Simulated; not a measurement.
# SeRb2, r2SCAN: a self-consistent calculation at fixed positions

Program: an electronic-structure code (development build), plane waves with its own PAW datasets. The cell is strained, with displaced atoms. It was generated, and needn't be a real material.

## Input

Lengths are in Å, energies in eV and positions fractional. Keys for the starting density, mixing and convergence are left out.

```yaml
crystal:
  lattice:
    - [0.059214, 3.974798, 4.023016]
    - [4.049329, 0.048927, 4.033303]
    - [4.035615, 3.971371, 0.062641]
  atoms:
    - { symbol: Se, position: [0.030223, 0.051744, 0.005432] }
    - { symbol: Rb, position: [0.274129, 0.184372, 0.264803] }
    - { symbol: Rb, position: [0.784802, 0.710178, 0.737991] }
kpoints:
  mp_grid: { grid: [4, 4, 4], shift: [0.0, 0.5, 0.0] }
magnetization:
  spin_polarized: false
scf:
  occupations: { method: cold, width: 0.1164 }
  lower_state_search: "off"
hamiltonian:
  pseudopotentials: { kind: paw }
  xc: r2scan
basis:
  ecutwfc: 500
```

## Result

- Free energy: -12037.4548 eV per cell, -4012.4849 eV per atom (its zero depends on the PAW datasets)
- Energy extrapolated to zero smearing: -12037.4548 eV per cell
- Valence electrons: 34
- k-points at the start of the run: 32
- Spin: not polarised

Electrons near each atom are the smooth valence density's integral over a sphere (radii in Å: Se 1.40, Rb 1.40). The spheres may overlap, only waves up to 11 Å⁻¹ are summed, and the values aren't ionic charges.

| Atom | Electrons |
|---|---|
| Se 1 | 15.05 |
| Rb 2 | 7.49 |
| Rb 3 | 7.49 |

Long-wave Fourier components of the smooth valence density, as the integral over the cell of the density times exp(-iG·r), in electrons:

| h k l | d, Å | Re | Im |
|---|---|---|---|
| 1 1 1 | 4.668 | 11.5 | -7.30 |
| 0 1 0 | 4.592 | 14.0 | -4.09 |
| 1 0 0 | 4.577 | 13.9 | -2.67 |
| 0 0 1 | 4.572 | 12.7 | -0.46 |
| 0 1 1 | 4.012 | 1.48 | -8.04 |
| 1 1 0 | 3.996 | 0.26 | -7.93 |
| 1 0 1 | 3.948 | 1.66 | -0.71 |
| 1 2 1 | 2.857 | 13.7 | -4.57 |
| 1 1 2 | 2.830 | 16.3 | -4.78 |
| 2 1 1 | 2.827 | 15.4 | -7.41 |
| 1 0 -1 | 2.806 | 17.7 | -2.94 |
| 1 -1 0 | 2.798 | 16.9 | -2.34 |
| 0 1 -1 | 2.791 | 16.9 | -0.48 |
| 1 2 2 | 2.438 | 5.78 | -7.24 |

This state isn't known to be the ground state.
